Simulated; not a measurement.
# Ag2S4Fe2, a composed functional: a self-consistent calculation at fixed positions

Program: an electronic-structure code (development build), plane waves with its own PAW datasets. The cell is strained, with displaced atoms. It was generated, and needn't be a real material.

## Input

Lengths are in Å, energies in eV and positions fractional. Keys for the starting density, mixing and convergence are left out.

```yaml
crystal:
  lattice:
    - [-0.013598, 5.46042, 0.005434]
    - [5.510427, -0.013598, 0.030491]
    - [2.720671, 2.718468, -4.993308]
  atoms:
    - { symbol: Ag, position: [0.021025, 0.988066, 0.987553] }
    - { symbol: Ag, position: [0.724147, 0.23022, 0.526245] }
    - { symbol: S, position: [0.375592, 0.439075, 0.726798] }
    - { symbol: S, position: [0.578488, 0.132177, 0.254107] }
    - { symbol: S, position: [0.844845, 0.817216, 0.752246] }
    - { symbol: S, position: [0.191018, 0.64678, 0.231571] }
    - { symbol: Fe, position: [0.46062, 0.49809, 0.990287] }
    - { symbol: Fe, position: [0.252982, 0.740578, 0.496933] }
kpoints:
  mp_grid: { grid: [4, 4, 4], shift: [0.5, 0.5, 0.0] }
magnetization:
  spin_polarized: false
scf:
  occupations: { method: cold, width: 0.166 }
  lower_state_search: "off"
hamiltonian:
  pseudopotentials: { kind: paw }
  xc: { exchange: slater, correlation: pbe }
basis:
  ecutwfc: 420
```

## Result

- Free energy: -27006.4421 eV per cell, -3375.8053 eV per atom (its zero depends on the PAW datasets)
- Energy extrapolated to zero smearing: -27006.4410 eV per cell
- Valence electrons: 94
- k-points at the start of the run: 32
- Spin: not polarised

Electrons near each atom are the smooth valence density's integral over a sphere (radii in Å: Ag 1.40, S 1.32, Fe 1.40). The spheres may overlap, only waves up to 11 Å⁻¹ are summed, and the values aren't ionic charges.

| Atom | Electrons |
|---|---|
| Ag 1 | 18.08 |
| Ag 2 | 18.15 |
| S 3 | 5.72 |
| S 4 | 5.32 |
| S 5 | 5.39 |
| S 6 | 5.58 |
| Fe 7 | 16.36 |
| Fe 8 | 16.32 |

Long-wave Fourier components of the smooth valence density, as its integral over the cell times exp(-iG·r), in electrons:

| h k l | d, Å | Re | Im |
|---|---|---|---|
| 0 0 1 | 5.011 | -0.03 | 4.47 |
| 0 1 0 | 4.851 | 1.33 | 1.60 |
| 0 1 1 | 4.806 | 1.81 | 1.84 |
| 1 0 0 | 4.799 | -3.31 | -4.98 |
| 1 0 1 | 4.791 | 0.96 | -5.53 |
| 1 -1 0 | 3.888 | -0.61 | 1.05 |
| 1 1 1 | 3.869 | -0.31 | 0.16 |
| 1 -1 1 | 3.081 | 46.7 | 9.36 |
| 1 1 0 | 3.076 | 48.1 | 15.8 |
| 1 -1 -1 | 3.062 | 47.6 | -10.1 |
| 1 1 2 | 3.049 | 48.1 | -3.88 |
| 0 1 -1 | 2.871 | -0.69 | 2.90 |
| 1 0 -1 | 2.852 | 7.06 | -5.84 |
| 1 0 2 | 2.847 | 4.47 | -1.97 |

This state isn't known to be the ground state.
